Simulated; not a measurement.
# Nb, revPBE0: a self-consistent calculation at fixed positions

Program: an electronic-structure code (development build), plane waves with its own PAW datasets. The system is an isolated atom, molecule or cluster in a periodic box.

## Input

Lengths are in Å, energies in eV and positions fractional. Keys for the starting density, mixing and convergence are left out.

```yaml
crystal:
  lattice:
    - [10.048542, 0.0, 0.0]
    - [0.0, 10.048542, 0.0]
    - [0.0, 0.0, 10.048542]
  atoms:
    - { symbol: Nb, position: [0.5, 0.5, 0.5], spin: 5.0 }
kpoints:
  mp_grid: { grid: [1, 1, 1], shift: [0, 0, 0] }
magnetization:
  spin_polarized: true
scf:
  occupations: { method: fermi_dirac, width: 0.0139 }
hamiltonian:
  pseudopotentials: { kind: paw }
  xc: revpbe0
basis:
  ecutwfc: 420
```

## Result

- Free energy: -4551.8230 eV per cell, -4551.8230 eV per atom (its zero depends on the PAW datasets)
- Energy extrapolated to zero smearing: -4551.8230 eV per cell
- Valence electrons: 13
- k-points at the start of the run: 1
- Spin: collinear
- Total spin moment of the cell: about 5.0 μB

Electrons near each atom are the smooth valence density's integral over a sphere (radii in Å: Nb 1.40). The spheres may overlap, only waves up to 11 Å⁻¹ are summed, and the values aren't ionic charges. The spin moments are the program's own, from other spheres that don't overlap.

| Atom | Electrons | Spin moment, μB |
|---|---|---|
| Nb 1 | 11.12 | 4.99 |

Long-wave Fourier components of the smooth valence density, as its integral over the cell times exp(-iG·r), in electrons:

| h k l | d, Å | Re | Im |
|---|---|---|---|
| 0 0 1 | 10.049 | -12.1 | 0.00 |
| 0 1 0 | 10.049 | -12.1 | 0.00 |
| 1 0 0 | 10.049 | -12.1 | 0.00 |
| 0 1 1 | 7.105 | 11.3 | 0.00 |
| 0 1 -1 | 7.105 | 11.4 | 0.00 |
| 1 0 1 | 7.105 | 11.4 | 0.00 |
| 1 0 -1 | 7.105 | 11.3 | 0.00 |
| 1 1 0 | 7.105 | 11.3 | 0.00 |
| 1 -1 0 | 7.105 | 11.4 | 0.00 |
| 1 1 1 | 5.801 | -10.6 | 0.00 |
| 1 1 -1 | 5.801 | -10.6 | 0.00 |
| 1 -1 1 | 5.801 | -10.7 | 0.00 |
| 1 -1 -1 | 5.801 | -10.6 | 0.00 |
| 0 0 2 | 5.024 | 10.0 | 0.00 |

This state isn't known to be the ground state.
